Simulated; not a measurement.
# Ru2S4La2, PBE: a self-consistent calculation at fixed positions

Program: an electronic-structure code (development build), plane waves with its own PAW datasets. The cell is a known structure type with other elements put in, at an estimated volume. It was generated, and needn't be a real material.

## Input

Lengths are in Å, energies in eV and positions fractional. Keys for the starting density, mixing and convergence are left out.

```yaml
crystal:
  lattice:
    - [4.161223, 0.0, 0.0]
    - [0.0, 4.161223, 0.0]
    - [0.0, 0.0, 9.785815]
  atoms:
    - { symbol: Ru, position: [0.75, 0.25, 0.0] }
    - { symbol: Ru, position: [0.25, 0.75, 0.0] }
    - { symbol: S, position: [0.25, 0.25, 0.1694] }
    - { symbol: S, position: [0.75, 0.75, 0.8306] }
    - { symbol: La, position: [0.25, 0.25, 0.75315] }
    - { symbol: La, position: [0.75, 0.75, 0.24685] }
    - { symbol: S, position: [0.75, 0.25, 0.5] }
    - { symbol: S, position: [0.25, 0.75, 0.5] }
kpoints:
  mp_grid: { grid: [4, 4, 2], shift: [0.0, 0.0, 0.0] }
magnetization:
  spin_polarized: false
scf:
  occupations: { method: fermi_dirac }
  lower_state_search: "off"
hamiltonian:
  pseudopotentials: { kind: paw }
  xc: pbe
basis:
  ecutwfc: 420
```

## Result

- Free energy: -27872.0145 eV per cell, -3484.0018 eV per atom (its zero depends on the PAW datasets)
- Energy extrapolated to zero smearing: -27871.8736 eV per cell
- Valence electrons: 78
- k-points at the start of the run: 12
- Spin: not polarised

Electrons near each atom are the smooth valence density's integral over a sphere (radii in Å: Ru 1.40, S 1.32, La 1.40). The spheres may overlap, only waves up to 11 Å⁻¹ are summed, and the values aren't ionic charges.

| Atom | Electrons |
|---|---|
| Ru 1 | 15.00 |
| Ru 2 | 15.00 |
| S 3 | 5.34 |
| S 4 | 5.34 |
| La 5 | 8.21 |
| La 6 | 8.21 |
| S 7 | 5.05 |
| S 8 | 5.05 |

Long-wave Fourier components of the smooth valence density, as its integral over the cell times exp(-iG·r), in electrons:

| h k l | d, Å | Re | Im |
|---|---|---|---|
| 0 0 1 | 9.786 | 25.0 | 0.00 |
| 0 0 2 | 4.893 | 16.1 | 0.00 |
| 0 1 1 | 3.829 | 5.01 | 0.00 |
| 0 1 -1 | 3.829 | -5.01 | 0.00 |
| 1 0 1 | 3.829 | 5.01 | 0.00 |
| 1 0 -1 | 3.829 | -5.01 | 0.00 |
| 0 0 3 | 3.262 | 8.28 | 0.00 |
| 0 1 2 | 3.170 | -4.28 | 0.00 |
| 0 1 -2 | 3.170 | 4.28 | 0.00 |
| 1 0 2 | 3.170 | -4.28 | 0.00 |
| 1 0 -2 | 3.170 | 4.28 | 0.00 |
| 1 1 0 | 2.942 | 11.2 | 0.00 |
| 1 -1 0 | 2.942 | -11.2 | 0.00 |
| 1 1 1 | 2.818 | 11.2 | 0.00 |

This state isn't known to be the ground state.
